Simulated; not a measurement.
# PtCoF6, a composed functional: a self-consistent calculation at fixed positions

Program: an electronic-structure code (development build), plane waves with its own PAW datasets. The cell is strained, with displaced atoms. It was generated, and needn't be a real material.

## Input

Lengths are in Å, energies in eV and positions fractional. Keys for the starting density, mixing and convergence are left out.

```yaml
crystal:
  lattice:
    - [4.922008, 0.133455, 0.061304]
    - [-2.345429, 4.068387, 0.093155]
    - [-0.02061, -2.625122, 4.725873]
  atoms:
    - { symbol: Pt, position: [0.996077, 0.993671, 0.995715] }
    - { symbol: Co, position: [0.507543, 0.001926, 0.500605] }
    - { symbol: F, position: [0.235145, 0.867718, 0.748053] }
    - { symbol: F, position: [0.875586, 0.105216, 0.750651] }
    - { symbol: F, position: [0.652442, 0.528085, 0.751257] }
    - { symbol: F, position: [0.772728, 0.124888, 0.249631] }
    - { symbol: F, position: [0.125914, 0.878068, 0.247971] }
    - { symbol: F, position: [0.365973, 0.480396, 0.247182] }
kpoints:
  mp_grid: { grid: [4, 5, 4], shift: [0.5, 0.0, 0.5] }
magnetization:
  spin_polarized: false
scf:
  occupations: { method: fermi_dirac, width: 0.0254 }
  lower_state_search: "off"
hamiltonian:
  pseudopotentials: { kind: paw }
  xc: { exchange: rpbe, correlation: pbe }
basis:
  ecutwfc: 420
```

## Result

- Free energy: -22523.4744 eV per cell, -2815.4343 eV per atom (its zero depends on the PAW datasets)
- Energy extrapolated to zero smearing: -22523.4627 eV per cell
- Valence electrons: 77
- k-points at the start of the run: 40
- Spin: not polarised

Electrons near each atom are the smooth valence density's integral over a sphere (radii in Å: Pt 1.40, Co 1.39, F 0.96). The spheres may overlap, only waves up to 11 Å⁻¹ are summed, and the values aren't ionic charges.

| Atom | Electrons |
|---|---|
| Pt 1 | 18.28 |
| Co 2 | 16.73 |
| F 3 | 6.77 |
| F 4 | 6.85 |
| F 5 | 6.77 |
| F 6 | 6.80 |
| F 7 | 6.79 |
| F 8 | 6.72 |

Long-wave Fourier components of the smooth valence density, as the integral over the cell of the density times exp(-iG·r), in electrons:

| h k l | d, Å | Re | Im |
|---|---|---|---|
| 0 0 1 | 4.801 | -0.27 | 0.41 |
| 1 0 0 | 4.201 | 1.71 | 1.34 |
| 1 -1 0 | 3.977 | 1.08 | 0.33 |
| 0 1 -1 | 3.908 | 1.52 | -0.02 |
| 0 1 0 | 3.670 | 31.1 | 1.31 |
| 1 0 -1 | 3.632 | 31.4 | -0.89 |
| 1 -1 1 | 3.565 | 30.9 | -0.36 |
| 1 0 1 | 2.837 | 16.9 | 0.16 |
| 1 -1 -1 | 2.726 | 17.0 | -0.73 |
| 0 1 -2 | 2.640 | 16.2 | -0.94 |
| 2 -1 0 | 2.458 | 6.22 | 0.07 |
| 1 1 -1 | 2.458 | 6.53 | 0.53 |
| 0 1 1 | 2.427 | -4.71 | 0.93 |
| 0 0 2 | 2.401 | -8.77 | 0.07 |

This state isn't known to be the ground state. Spin polarisation was switched off, and a magnetic state may lie much lower.
